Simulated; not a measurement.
# FeB4, HSE06: a self-consistent calculation at fixed positions

Program: an electronic-structure code (development build), plane waves with its own PAW datasets. The cell is a known structure type with other elements put in, at an estimated volume. It was generated, and needn't be a real material.

## Input

Lengths are in Å, energies in eV and positions fractional. Keys for the starting density, mixing and convergence are left out.

```yaml
crystal:
  lattice:
    - [0.0, 0.0, 2.898937]
    - [2.396617, -2.768814, 1.449468]
    - [2.396617, 2.768814, -1.449468]
  atoms:
    - { symbol: Fe, position: [0.0, 0.0, 0.0], spin: 4.0 }
    - { symbol: B, position: [0.3441, 0.8492, 0.5374], spin: 0.0 }
    - { symbol: B, position: [0.6559, 0.1508, 0.4626], spin: 0.0 }
    - { symbol: B, position: [0.6559, 0.5374, 0.8492], spin: 0.0 }
    - { symbol: B, position: [0.3441, 0.4626, 0.1508], spin: 0.0 }
kpoints:
  mp_grid: { grid: [7, 5, 5], shift: [0, 0, 0] }
magnetization:
  spin_polarized: true
scf:
  occupations: { method: fermi_dirac, width: 0.0268 }
hamiltonian:
  pseudopotentials: { kind: paw }
  xc: hse06
basis:
  ecutwfc: 420
```

## Result

- Free energy: -5102.1370 eV per cell, -1020.4274 eV per atom (its zero depends on the PAW datasets)
- Energy extrapolated to zero smearing: -5102.1362 eV per cell
- Valence electrons: 28
- k-points at the start of the run: 54
- Spin: collinear, with every site's spin moment under 0.01 μB

Electrons near each atom are the smooth valence density's integral over a sphere (radii in Å: Fe 1.40, B 1.15). The spheres may overlap, only waves up to 11 Å⁻¹ are summed, and the values aren't ionic charges.

| Atom | Electrons |
|---|---|
| Fe 1 | 16.74 |
| B 2 | 3.25 |
| B 3 | 3.25 |
| B 4 | 3.25 |
| B 5 | 3.25 |

Long-wave Fourier components of the smooth valence density, as the integral over the cell of the density times exp(-iG·r), in electrons:

| h k l | d, Å | Re | Im |
|---|---|---|---|
| 0 0 1 | 3.624 | 11.3 | 0.00 |
| 0 1 0 | 3.624 | 11.3 | 0.00 |
| 0 1 -1 | 2.769 | 9.13 | 0.00 |
| 1 0 0 | 2.568 | 8.06 | 0.00 |
| 1 1 -1 | 2.568 | 8.06 | 0.00 |
| 1 0 -1 | 2.481 | 11.4 | 0.00 |
| 1 1 0 | 2.481 | 11.4 | 0.00 |
| 0 1 1 | 2.397 | 7.11 | 0.00 |
| 1 0 1 | 1.848 | 7.43 | 0.00 |
| 1 1 -2 | 1.848 | 7.43 | 0.00 |
| 1 -1 0 | 1.848 | 7.43 | 0.00 |
| 1 2 -1 | 1.848 | 7.43 | 0.00 |
| 0 0 2 | 1.812 | 7.87 | 0.00 |
| 0 2 0 | 1.812 | 7.87 | 0.00 |

This state isn't known to be the ground state.
